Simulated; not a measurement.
# Nb3Ge6, r2SCAN: a self-consistent calculation at fixed positions

Program: an electronic-structure code (development build), plane waves with its own PAW datasets. The cell matches entry 4124629 of the Crystallography Open Database, at 1.012 times its volume per atom.

## Input

Lengths are in Å, energies in eV and positions fractional. Keys for the starting density, mixing and convergence are left out.

```yaml
crystal:
  lattice:
    - [4.98592448, 0.0, 0.0]
    - [-2.49296224, 4.3179351, 0.0]
    - [0.0, 0.0, 6.80820659]
  atoms:
    - { symbol: Nb, position: [0.5, 0.0, 0.5] }
    - { symbol: Nb, position: [0.5, 0.5, 0.83333] }
    - { symbol: Nb, position: [0.0, 0.5, 0.16667] }
    - { symbol: Ge, position: [0.16667, 0.33334, 0.5] }
    - { symbol: Ge, position: [0.83333, 0.16667, 0.83333] }
    - { symbol: Ge, position: [0.66666, 0.83333, 0.16667] }
    - { symbol: Ge, position: [0.83333, 0.66666, 0.5] }
    - { symbol: Ge, position: [0.16667, 0.83333, 0.83333] }
    - { symbol: Ge, position: [0.33334, 0.16667, 0.16667] }
kpoints:
  mp_grid: { grid: [4, 4, 3], shift: [0.0, 0.0, 0.5] }
magnetization:
  spin_polarized: false
scf:
  occupations: { method: fermi_dirac }
  lower_state_search: "off"
hamiltonian:
  pseudopotentials: { kind: paw }
  xc: r2scan
basis:
  ecutwfc: 500
```

## Result

- Free energy: -39511.3588 eV per cell, -4390.1510 eV per atom (its zero depends on the PAW datasets)
- Energy extrapolated to zero smearing: -39511.3148 eV per cell
- Valence electrons: 123
- k-points at the start of the run: 8
- Spin: not polarised

Electrons near each atom are the smooth valence density's integral over a sphere (radii in Å: Nb 1.40, Ge 1.40). The spheres may overlap, only waves up to 11 Å⁻¹ are summed, and the values aren't ionic charges.

| Atom | Electrons |
|---|---|
| Nb 1 | 11.29 |
| Nb 2 | 11.29 |
| Nb 3 | 11.29 |
| Ge 4 | 13.11 |
| Ge 5 | 13.11 |
| Ge 6 | 13.11 |
| Ge 7 | 13.11 |
| Ge 8 | 13.11 |
| Ge 9 | 13.11 |

Long-wave Fourier components of the smooth valence density, as its integral over the cell times exp(-iG·r), in electrons:

| h k l | d, Å | Re | Im |
|---|---|---|---|
| 1 0 0 | 4.318 | 2.20 | 0.00 |
| 1 -1 0 | 4.318 | 2.20 | 0.00 |
| 0 1 0 | 4.318 | 2.20 | 0.00 |
| 0 1 1 | 3.646 | 4.95 | 0.00 |
| 0 1 -1 | 3.646 | 4.95 | 0.00 |
| 1 0 1 | 3.646 | -2.47 | 4.29 |
| 1 0 -1 | 3.646 | -2.47 | -4.29 |
| 1 -1 1 | 3.646 | -2.47 | -4.29 |
| 1 -1 -1 | 3.646 | -2.47 | 4.29 |
| 0 1 2 | 2.673 | -6.35 | 0.00 |
| 0 1 -2 | 2.673 | -6.35 | 0.00 |
| 1 0 2 | 2.673 | 3.17 | 5.50 |
| 1 0 -2 | 2.673 | 3.17 | -5.50 |
| 1 -1 2 | 2.673 | 3.17 | -5.50 |

This state isn't known to be the ground state.
